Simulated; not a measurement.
# Hg2Lu2, r2SCAN: a self-consistent calculation at fixed positions

Program: an electronic-structure code (development build), plane waves with its own PAW datasets. The cell is strained, with displaced atoms. It was generated, and needn't be a real material.

## Input

Lengths are in Å, energies in eV and positions fractional. Keys for the starting density, mixing and convergence are left out.

```yaml
crystal:
  lattice:
    - [7.298926, 0.019202, -0.01447]
    - [0.009601, 3.650709, 0.011045]
    - [-0.007235, 0.011045, 3.646339]
  atoms:
    - { symbol: Hg, position: [0.001875, 0.981712, 0.98843] }
    - { symbol: Hg, position: [0.504176, 0.007793, 0.987692] }
    - { symbol: Lu, position: [0.259231, 0.474597, 0.458841] }
    - { symbol: Lu, position: [0.742866, 0.524073, 0.508975] }
kpoints:
  mp_grid: { grid: [3, 5, 5], shift: [0.5, 0.0, 0.5] }
magnetization:
  spin_polarized: false
scf:
  occupations: { method: fermi_dirac }
  lower_state_search: "off"
hamiltonian:
  pseudopotentials: { kind: paw }
  xc: r2scan
basis:
  ecutwfc: 500
```

## Result

- Free energy: -57145.0629 eV per cell, -14286.2657 eV per atom (its zero depends on the PAW datasets)
- Energy extrapolated to zero smearing: -57145.0220 eV per cell
- Valence electrons: 90
- k-points at the start of the run: 38
- Spin: not polarised

Electrons near each atom are the smooth valence density's integral over a sphere (radii in Å: Hg 1.40, Lu 1.40). The spheres may overlap, only waves up to 11 Å⁻¹ are summed, and the values aren't ionic charges.

| Atom | Electrons |
|---|---|
| Hg 1 | 18.72 |
| Hg 2 | 18.78 |
| Lu 3 | 22.75 |
| Lu 4 | 22.75 |

Long-wave Fourier components of the smooth valence density, as its integral over the cell times exp(-iG·r), in electrons:

| h k l | d, Å | Re | Im |
|---|---|---|---|
| 1 0 0 | 7.299 | -2.36 | 0.28 |
| 0 1 0 | 3.651 | -8.61 | 0.80 |
| 2 0 0 | 3.649 | -8.79 | -0.60 |
| 0 0 1 | 3.646 | -8.41 | -1.61 |
| 1 1 0 | 3.272 | -3.76 | 2.41 |
| 1 0 -1 | 3.267 | 7.45 | -0.55 |
| 1 -1 0 | 3.258 | 7.28 | -2.09 |
| 1 0 1 | 3.257 | -3.79 | -0.23 |
| 2 1 0 | 2.588 | 52.7 | -0.39 |
| 0 1 1 | 2.588 | 50.9 | 5.44 |
| 2 0 -1 | 2.585 | 51.4 | -5.87 |
| 2 0 1 | 2.574 | 52.4 | 3.52 |
| 2 -1 0 | 2.574 | 51.5 | -2.05 |
| 0 1 -1 | 2.572 | 52.3 | -3.90 |

This state isn't known to be the ground state.
